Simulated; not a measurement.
# BeSe, a composed functional: a self-consistent calculation at fixed positions

Program: an electronic-structure code (development build), plane waves with its own PAW datasets. The cell is a known structure type with other elements put in, at an estimated volume. It was generated, and needn't be a real material.

## Input

Lengths are in Å, energies in eV and positions fractional. Keys for the starting density, mixing and convergence are left out.

```yaml
crystal:
  lattice:
    - [0.0, 2.586656, 2.586656]
    - [2.586656, 0.0, 2.586656]
    - [2.586656, 2.586656, 0.0]
  atoms:
    - { symbol: Be, position: [0.0, 0.0, 0.0] }
    - { symbol: Se, position: [0.25, 0.25, 0.25] }
kpoints:
  mp_grid: { grid: [6, 6, 6], shift: [0.0, 0.0, 0.0] }
magnetization:
  spin_polarized: false
scf:
  occupations: { method: gaussian, width: 0.1041 }
  lower_state_search: "off"
hamiltonian:
  pseudopotentials: { kind: paw }
  xc: { exchange: rpbe, correlation: pbe }
basis:
  ecutwfc: 420
```

## Result

- Free energy: -5570.3608 eV per cell, -2785.1804 eV per atom (its zero depends on the PAW datasets)
- Energy extrapolated to zero smearing: -5570.3608 eV per cell
- Valence electrons: 18
- k-points at the start of the run: 16
- Spin: not polarised

Electrons near each atom are the smooth valence density's integral over a sphere (radii in Å: Be 1.31, Se 1.40). The spheres may overlap, only waves up to 11 Å⁻¹ are summed, and the values aren't ionic charges.

| Atom | Electrons |
|---|---|
| Be 1 | 2.11 |
| Se 2 | 15.23 |

Long-wave Fourier components of the smooth valence density, as its integral over the cell times exp(-iG·r), in electrons:

| h k l | d, Å | Re | Im |
|---|---|---|---|
| 0 0 1 | 2.987 | 0.54 | -10.9 |
| 0 1 0 | 2.987 | 0.54 | -10.9 |
| 1 0 0 | 2.987 | 0.54 | -10.9 |
| 1 1 1 | 2.987 | 0.54 | 10.9 |
| 0 1 1 | 2.587 | -9.49 | 0.00 |
| 1 0 1 | 2.587 | -9.49 | 0.00 |
| 1 1 0 | 2.587 | -9.49 | 0.00 |
| 1 2 1 | 1.829 | 7.05 | 0.00 |
| 2 1 1 | 1.829 | 7.05 | 0.00 |
| 0 1 -1 | 1.829 | 7.05 | 0.00 |
| 1 0 -1 | 1.829 | 7.05 | 0.00 |
| 1 1 2 | 1.829 | 7.05 | 0.00 |
| 1 -1 0 | 1.829 | 7.05 | 0.00 |
| 0 1 2 | 1.560 | -0.11 | 5.84 |

This state isn't known to be the ground state.
